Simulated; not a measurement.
# Sr4Tl2As4, HSE06: a self-consistent calculation at fixed positions

Program: an electronic-structure code (development build), plane waves with its own PAW datasets. The cell is a known structure type with other elements put in, at an estimated volume. It was generated, and needn't be a real material.

## Input

Lengths are in Å, energies in eV and positions fractional. Keys for the starting density, mixing and convergence are left out.

```yaml
crystal:
  lattice:
    - [4.547524, 0.0, 0.0]
    - [2.273762, -8.645194, 0.0]
    - [0.0, 0.0, -7.761957]
  atoms:
    - { symbol: Sr, position: [0.29708, 0.40584, 0.39476] }
    - { symbol: Sr, position: [0.70292, 0.59416, 0.89476] }
    - { symbol: Sr, position: [0.46603, 0.06794, 0.73448] }
    - { symbol: Sr, position: [0.53397, 0.93206, 0.23448] }
    - { symbol: Tl, position: [0.09575, 0.8085, 0.57788] }
    - { symbol: Tl, position: [0.90425, 0.1915, 0.07788] }
    - { symbol: As, position: [0.06294, 0.87412, 0.94128] }
    - { symbol: As, position: [0.93706, 0.12588, 0.44128] }
    - { symbol: As, position: [0.32509, 0.34982, 0.98596] }
    - { symbol: As, position: [0.67491, 0.65018, 0.48596] }
kpoints:
  mp_grid: { grid: [3, 1, 2], shift: [0, 0, 0] }
magnetization:
  spin_polarized: false
scf:
  occupations: { method: gaussian, width: 0.0105 }
hamiltonian:
  pseudopotentials: { kind: paw }
  xc: hse06
basis:
  ecutwfc: 420
```

## Result

The hybrid ran on the mesh above. Its free energy and density were then corrected to a 4×2×3 mesh, by adding the change that a PBE run showed between the two meshes.

- Free energy: -56519.5326 eV per cell, -5651.9533 eV per atom (its zero depends on the PAW datasets)
- Valence electrons: 126
- k-points at the start of the run: 4
- Spin: not polarised

Electrons near each atom are the smooth valence density's integral over a sphere (radii in Å: Sr 1.40, Tl 1.40, As 1.40). The spheres may overlap, only waves up to 11 Å⁻¹ are summed, and the values aren't ionic charges.

| Atom | Electrons |
|---|---|
| Sr 1 | 7.98 |
| Sr 2 | 7.98 |
| Sr 3 | 8.03 |
| Sr 4 | 8.03 |
| Tl 5 | 11.39 |
| Tl 6 | 11.39 |
| As 7 | 14.03 |
| As 8 | 14.03 |
| As 9 | 14.08 |
| As 10 | 14.08 |

Long-wave Fourier components of the smooth valence density, as its integral over the cell times exp(-iG·r), in electrons:

| h k l | d, Å | Re | Im |
|---|---|---|---|
| 0 1 0 | 8.645 | 13.4 | 0.00 |
| 0 1 1 | 5.776 | -13.3 | -14.1 |
| 0 1 -1 | 5.776 | 13.3 | -14.1 |
| 1 0 0 | 4.398 | 10.6 | 0.00 |
| 1 1 0 | 4.398 | 10.6 | 0.00 |
| 0 2 0 | 4.323 | -8.34 | 0.00 |
| 0 0 2 | 3.881 | 41.4 | 14.8 |
| 1 0 1 | 3.826 | 5.16 | -11.5 |
| 1 0 -1 | 3.826 | -5.16 | -11.5 |
| 1 1 1 | 3.826 | -5.17 | 11.5 |
| 1 1 -1 | 3.826 | 5.17 | 11.5 |
| 0 2 1 | 3.776 | -0.36 | 25.9 |
| 0 2 -1 | 3.776 | 0.36 | 25.9 |
| 1 2 0 | 3.570 | 26.5 | 0.00 |

This state isn't known to be the ground state.
